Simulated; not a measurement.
# S12Tl12Si3, a composed functional: a self-consistent calculation at fixed positions

Program: an electronic-structure code (development build), plane waves with its own PAW datasets. The cell is a crystal's, with a point defect. It was generated, and needn't be a real material.

## Input

Lengths are in Å, energies in eV and positions fractional. Keys for the starting density, mixing and convergence are left out.

```yaml
crystal:
  lattice:
    - [11.124313, -0.033749, 0.061366]
    - [-0.030064, 9.63431, -0.005358]
    - [-0.929308, -0.000726, 6.639604]
  atoms:
    - { symbol: S, position: [0.339354, 0.249794, 0.433944] }
    - { symbol: S, position: [0.837777, 0.247838, 0.43134] }
    - { symbol: S, position: [0.159356, 0.748456, 0.558776] }
    - { symbol: S, position: [0.660169, 0.749899, 0.56088] }
    - { symbol: Tl, position: [0.369806, 0.556028, 0.334554] }
    - { symbol: Tl, position: [0.862889, 0.551817, 0.332463] }
    - { symbol: Tl, position: [0.135563, 0.052244, 0.674516] }
    - { symbol: Tl, position: [0.634266, 0.055749, 0.672443] }
    - { symbol: Tl, position: [0.134538, 0.443865, 0.66595] }
    - { symbol: Tl, position: [0.635607, 0.443554, 0.668594] }
    - { symbol: Tl, position: [0.367332, 0.944323, 0.328405] }
    - { symbol: Tl, position: [0.864634, 0.942654, 0.336701] }
    - { symbol: Si, position: [0.697995, 0.244155, 0.253734] }
    - { symbol: Si, position: [0.300757, 0.751236, 0.749946] }
    - { symbol: Si, position: [0.80215, 0.752411, 0.745629] }
    - { symbol: S, position: [0.121081, 0.090348, 0.174457] }
    - { symbol: S, position: [0.623627, 0.085887, 0.176729] }
    - { symbol: S, position: [0.376391, 0.585949, 0.819195] }
    - { symbol: S, position: [0.876376, 0.587006, 0.832384] }
    - { symbol: S, position: [0.374879, 0.910767, 0.83231] }
    - { symbol: S, position: [0.880436, 0.912315, 0.823618] }
    - { symbol: S, position: [0.126707, 0.417443, 0.164676] }
    - { symbol: S, position: [0.62179, 0.412858, 0.170883] }
    - { symbol: Tl, position: [0.411543, 0.250514, 0.973316] }
    - { symbol: Tl, position: [0.91261, 0.251293, 0.977417] }
    - { symbol: Tl, position: [0.087929, 0.747335, 0.025261] }
    - { symbol: Tl, position: [0.587425, 0.75148, 0.027892] }
kpoints:
  mp_grid: { grid: [2, 2, 3], shift: [0.5, 0.0, 0.0] }
magnetization:
  spin_polarized: false
scf:
  occupations: { method: fermi_dirac }
  lower_state_search: "off"
hamiltonian:
  pseudopotentials: { kind: paw }
  xc: { exchange: { b88: 0.77, rpw86: 0.23 }, correlation: pbesol }
total_charge: 1
basis:
  ecutwfc: 420
```

## Result

- Free energy: -151014.1044 eV per cell, -5593.1150 eV per atom (its zero depends on the PAW datasets)
- Energy extrapolated to zero smearing: -151013.9905 eV per cell
- Valence electrons: 239
- k-points at the start of the run: 6
- Spin: not polarised

Electrons near each atom are the smooth valence density's integral over a sphere (radii in Å: S 1.32, Tl 1.40, Si 1.40). The spheres may overlap, only waves up to 11 Å⁻¹ are summed, and the values aren't ionic charges.

| Atom | Electrons |
|---|---|
| S 1 | 5.02 |
| S 2 | 5.64 |
| S 3 | 5.57 |
| S 4 | 5.59 |
| Tl 5 | 11.15 |
| Tl 6 | 11.16 |
| Tl 7 | 11.15 |
| Tl 8 | 11.15 |
| Tl 9 | 11.15 |
| Tl 10 | 11.15 |
| Tl 11 | 11.15 |
| Tl 12 | 11.16 |
| Si 13 | 5.45 |
| Si 14 | 5.37 |
| Si 15 | 5.34 |
| S 16 | 5.02 |
| S 17 | 5.72 |
| S 18 | 5.64 |
| S 19 | 5.62 |
| S 20 | 5.70 |
| S 21 | 5.67 |
| S 22 | 5.02 |
| S 23 | 5.59 |
| Tl 24 | 11.15 |
| Tl 25 | 11.16 |
| Tl 26 | 11.16 |
| Tl 27 | 11.16 |

Long-wave Fourier components of the smooth valence density, as its integral over the cell times exp(-iG·r), in electrons:

| h k l | d, Å | Re | Im |
|---|---|---|---|
| 1 0 0 | 11.025 | -1.52 | 3.37 |
| 0 1 0 | 9.634 | -0.23 | 3.41 |
| 1 -1 0 | 7.277 | -3.12 | -0.99 |
| 1 1 0 | 7.232 | 2.96 | 1.12 |
| 0 0 1 | 6.645 | 0.54 | 2.65 |
| 1 0 -1 | 6.059 | -2.67 | -2.29 |
| 2 0 0 | 5.513 | -4.84 | 1.49 |
| 0 1 -1 | 5.473 | 1.75 | -0.70 |
| 0 1 1 | 5.467 | -1.29 | -0.29 |
| 1 0 1 | 5.383 | 3.57 | 0.61 |
| 1 -1 -1 | 5.135 | -0.78 | -3.09 |
| 1 1 -1 | 5.123 | -0.71 | 1.16 |
| 0 2 0 | 4.817 | 12.6 | 0.64 |
| 2 -1 0 | 4.798 | -1.75 | 1.34 |

This state isn't known to be the ground state.
